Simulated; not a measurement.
# Ba2F8Mg2, PBE: a self-consistent calculation at fixed positions

Program: an electronic-structure code (development build), plane waves with its own PAW datasets. The cell is a crystal's, with a point defect. It was generated, and needn't be a real material.

## Input

Lengths are in Å, energies in eV and positions fractional. Keys for the starting density, mixing and convergence are left out.

```yaml
crystal:
  lattice:
    - [4.188605, 0.013904, 0.003568]
    - [2.069893, -7.341237, -0.010587]
    - [-0.005035, -0.009942, -5.90542]
  atoms:
    - { symbol: Ba, position: [0.80922, 0.302995, 0.476893] }
    - { symbol: Ba, position: [0.110609, 0.704924, 0.953683] }
    - { symbol: F, position: [0.421647, 0.170901, 0.0184] }
    - { symbol: Mg, position: [0.58182, 0.821504, 0.505898] }
    - { symbol: F, position: [0.322938, 0.383133, 0.203895] }
    - { symbol: F, position: [0.667652, 0.608124, 0.685557] }
    - { symbol: F, position: [0.335682, 0.315395, 0.734721] }
    - { symbol: F, position: [0.715681, 0.666527, 0.255118] }
    - { symbol: F, position: [0.456648, 0.060417, 0.335237] }
    - { symbol: F, position: [0.51713, 0.936788, 0.811546] }
    - { symbol: Mg, position: [0.930736, 0.147468, 0.025719] }
    - { symbol: F, position: [0.094405, 0.838395, 0.506691] }
kpoints:
  mp_grid: { grid: [5, 3, 3], shift: [0.5, 0.5, 0.5] }
magnetization:
  spin_polarized: false
scf:
  occupations: { method: fermi_dirac }
  lower_state_search: "off"
hamiltonian:
  pseudopotentials: { kind: paw }
  xc: pbe
basis:
  ecutwfc: 420
```

## Result

- Free energy: -22225.0652 eV per cell, -1852.0888 eV per atom (its zero depends on the PAW datasets)
- Energy extrapolated to zero smearing: -22225.0480 eV per cell
- Valence electrons: 96
- k-points at the start of the run: 23
- Spin: not polarised

Electrons near each atom are the smooth valence density's integral over a sphere (radii in Å: Ba 1.40, F 0.96, Mg 1.40). The spheres may overlap, only waves up to 11 Å⁻¹ are summed, and the values aren't ionic charges.

| Atom | Electrons |
|---|---|
| Ba 1 | 7.39 |
| Ba 2 | 7.34 |
| F 3 | 6.75 |
| Mg 4 | 10.05 |
| F 5 | 6.69 |
| F 6 | 6.76 |
| F 7 | 6.69 |
| F 8 | 6.74 |
| F 9 | 6.71 |
| F 10 | 6.71 |
| Mg 11 | 8.69 |
| F 12 | 6.72 |

Long-wave Fourier components of the smooth valence density, as its integral over the cell times exp(-iG·r), in electrons:

| h k l | d, Å | Re | Im |
|---|---|---|---|
| 0 1 0 | 7.348 | 7.43 | 0.42 |
| 0 0 1 | 5.905 | -3.16 | -0.41 |
| 0 1 1 | 4.611 | -4.12 | -14.0 |
| 0 1 -1 | 4.596 | 6.78 | -14.0 |
| 1 0 0 | 4.035 | -17.1 | 1.63 |
| 1 1 0 | 4.021 | -16.5 | -1.03 |
| 0 2 0 | 3.674 | -17.1 | -1.04 |
| 1 0 -1 | 3.336 | 5.23 | -6.24 |
| 1 0 1 | 3.328 | 6.45 | -10.8 |
| 1 1 -1 | 3.325 | -0.60 | 9.56 |
| 1 1 1 | 3.323 | 4.41 | 11.4 |
| 1 -1 0 | 3.194 | 6.85 | -2.30 |
| 1 2 0 | 3.173 | 7.03 | -5.07 |
| 0 2 1 | 3.124 | -5.48 | -19.8 |

This state isn't known to be the ground state.
